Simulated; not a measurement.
# CsCl, r2SCAN: a self-consistent calculation at fixed positions

Program: an electronic-structure code (development build), plane waves with its own PAW datasets. The cell is a crystal's, with a point defect. It was generated, and needn't be a real material.

## Input

Lengths are in Å, energies in eV and positions fractional. Keys for the starting density, mixing and convergence are left out.

```yaml
crystal:
  lattice:
    - [-0.031587, 3.379446, 3.338894]
    - [3.33546, -0.033288, 3.340595]
    - [3.315183, 3.360871, -0.013012]
  atoms:
    - { symbol: Cs, position: [0.028535, 0.996161, 0.966831] }
    - { symbol: Cl, position: [0.509132, 0.519717, 0.492278] }
kpoints:
  mp_grid: { grid: [5, 5, 5], shift: [0.0, 0.0, 0.0] }
magnetization:
  spin_polarized: false
scf:
  occupations: { method: fermi_dirac, width: 0.0762 }
  lower_state_search: "off"
hamiltonian:
  pseudopotentials: { kind: paw }
  xc: r2scan
basis:
  ecutwfc: 500
```

## Result

- Free energy: -6773.8302 eV per cell, -3386.9151 eV per atom (its zero depends on the PAW datasets)
- Energy extrapolated to zero smearing: -6773.8302 eV per cell
- Valence electrons: 16
- k-points at the start of the run: 63
- Spin: not polarised

Electrons near each atom are the smooth valence density's integral over a sphere (radii in Å: Cs 1.40, Cl 1.28). The spheres may overlap, only waves up to 11 Å⁻¹ are summed, and the values aren't ionic charges.

| Atom | Electrons |
|---|---|
| Cs 1 | 6.71 |
| Cl 2 | 6.25 |

Long-wave Fourier components of the smooth valence density, as its integral over the cell times exp(-iG·r), in electrons:

| h k l | d, Å | Re | Im |
|---|---|---|---|
| 0 1 0 | 3.898 | -0.23 | 0.70 |
| 1 0 0 | 3.896 | -0.33 | -0.53 |
| 0 0 1 | 3.867 | -0.37 | 0.70 |
| 1 1 1 | 3.847 | -0.25 | 0.86 |
| 1 0 1 | 3.386 | 7.95 | 0.07 |
| 1 1 0 | 3.346 | 7.71 | -1.32 |
| 0 1 1 | 3.341 | 7.70 | 0.52 |
| 1 -1 0 | 2.397 | 3.87 | -0.16 |
| 0 1 -1 | 2.385 | 3.79 | -0.68 |
| 2 1 1 | 2.375 | 3.75 | -0.62 |
| 1 0 -1 | 2.368 | 3.64 | -0.81 |
| 1 2 1 | 2.360 | 3.65 | -0.46 |
| 1 1 2 | 2.360 | 3.67 | 0.20 |
| 1 -1 1 | 2.048 | -0.72 | -0.16 |

This state isn't known to be the ground state.
